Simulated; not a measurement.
# Cd4As6Br2, r2SCAN: a self-consistent calculation at fixed positions

Program: an electronic-structure code (development build), plane waves with its own PAW datasets. The cell is disordered. It was generated, and needn't be a real material.

## Input

Lengths are in Å, energies in eV and positions fractional. Keys for the starting density, mixing and convergence are left out.

```yaml
crystal:
  lattice:
    - [7.479463, -0.693114, -2.063707]
    - [0.684263, 6.640625, -0.461406]
    - [-0.059878, -0.947931, 6.985293]
  atoms:
    - { symbol: Cd, position: [0.729249, 0.924607, 0.191173] }
    - { symbol: Cd, position: [0.668344, 0.364039, 0.065908] }
    - { symbol: Cd, position: [0.032073, 0.367542, 0.618718] }
    - { symbol: Cd, position: [0.374245, 0.678388, 0.866898] }
    - { symbol: As, position: [0.618809, 0.293077, 0.475413] }
    - { symbol: As, position: [0.762132, 0.634237, 0.8042] }
    - { symbol: As, position: [0.076537, 0.889492, 0.056833] }
    - { symbol: As, position: [0.290671, 0.144569, 0.912939] }
    - { symbol: As, position: [0.922227, 0.924726, 0.635876] }
    - { symbol: As, position: [0.49438, 0.671936, 0.344424] }
    - { symbol: Br, position: [0.563717, 0.994224, 0.70538] }
    - { symbol: Br, position: [0.140498, 0.682789, 0.398375] }
kpoints:
  mp_grid: { grid: [3, 3, 3], shift: [0.0, 0.0, 0.0] }
magnetization:
  spin_polarized: false
scf:
  occupations: { method: fermi_dirac }
  lower_state_search: "off"
hamiltonian:
  pseudopotentials: { kind: paw }
  xc: r2scan
basis:
  ecutwfc: 500
```

## Result

- Free energy: -67840.2633 eV per cell, -5653.3553 eV per atom (its zero depends on the PAW datasets)
- Energy extrapolated to zero smearing: -67840.1380 eV per cell
- Valence electrons: 184
- k-points at the start of the run: 14
- Spin: not polarised

Electrons near each atom are the smooth valence density's integral over a sphere (radii in Å: Cd 1.40, As 1.40, Br 1.40). The spheres may overlap, only waves up to 11 Å⁻¹ are summed, and the values aren't ionic charges.

| Atom | Electrons |
|---|---|
| Cd 1 | 18.57 |
| Cd 2 | 18.55 |
| Cd 3 | 18.51 |
| Cd 4 | 18.53 |
| As 5 | 13.64 |
| As 6 | 13.72 |
| As 7 | 13.63 |
| As 8 | 13.63 |
| As 9 | 13.62 |
| As 10 | 13.64 |
| Br 11 | 6.02 |
| Br 12 | 5.99 |

Long-wave Fourier components of the smooth valence density, as the integral over the cell of the density times exp(-iG·r), in electrons:

| h k l | d, Å | Re | Im |
|---|---|---|---|
| 1 0 0 | 7.522 | -10.1 | 24.7 |
| 0 0 1 | 6.669 | 14.7 | 15.7 |
| 0 1 0 | 6.551 | -0.69 | 16.2 |
| 1 0 -1 | 5.788 | -31.4 | -25.1 |
| 0 1 -1 | 5.232 | 7.28 | 21.2 |
| 1 -1 0 | 5.004 | 10.1 | 0.72 |
| 1 1 0 | 4.878 | 21.8 | -2.63 |
| 1 1 -1 | 4.717 | -6.95 | 11.9 |
| 1 0 1 | 4.452 | 4.82 | 9.64 |
| 0 1 1 | 4.262 | 14.2 | 0.77 |
| 1 -1 -1 | 4.036 | 10.3 | -26.1 |
| 1 -1 1 | 3.970 | 12.9 | -22.4 |
| 2 0 0 | 3.761 | -2.97 | -17.6 |
| 2 0 -1 | 3.712 | -8.72 | -0.43 |

This state isn't known to be the ground state.
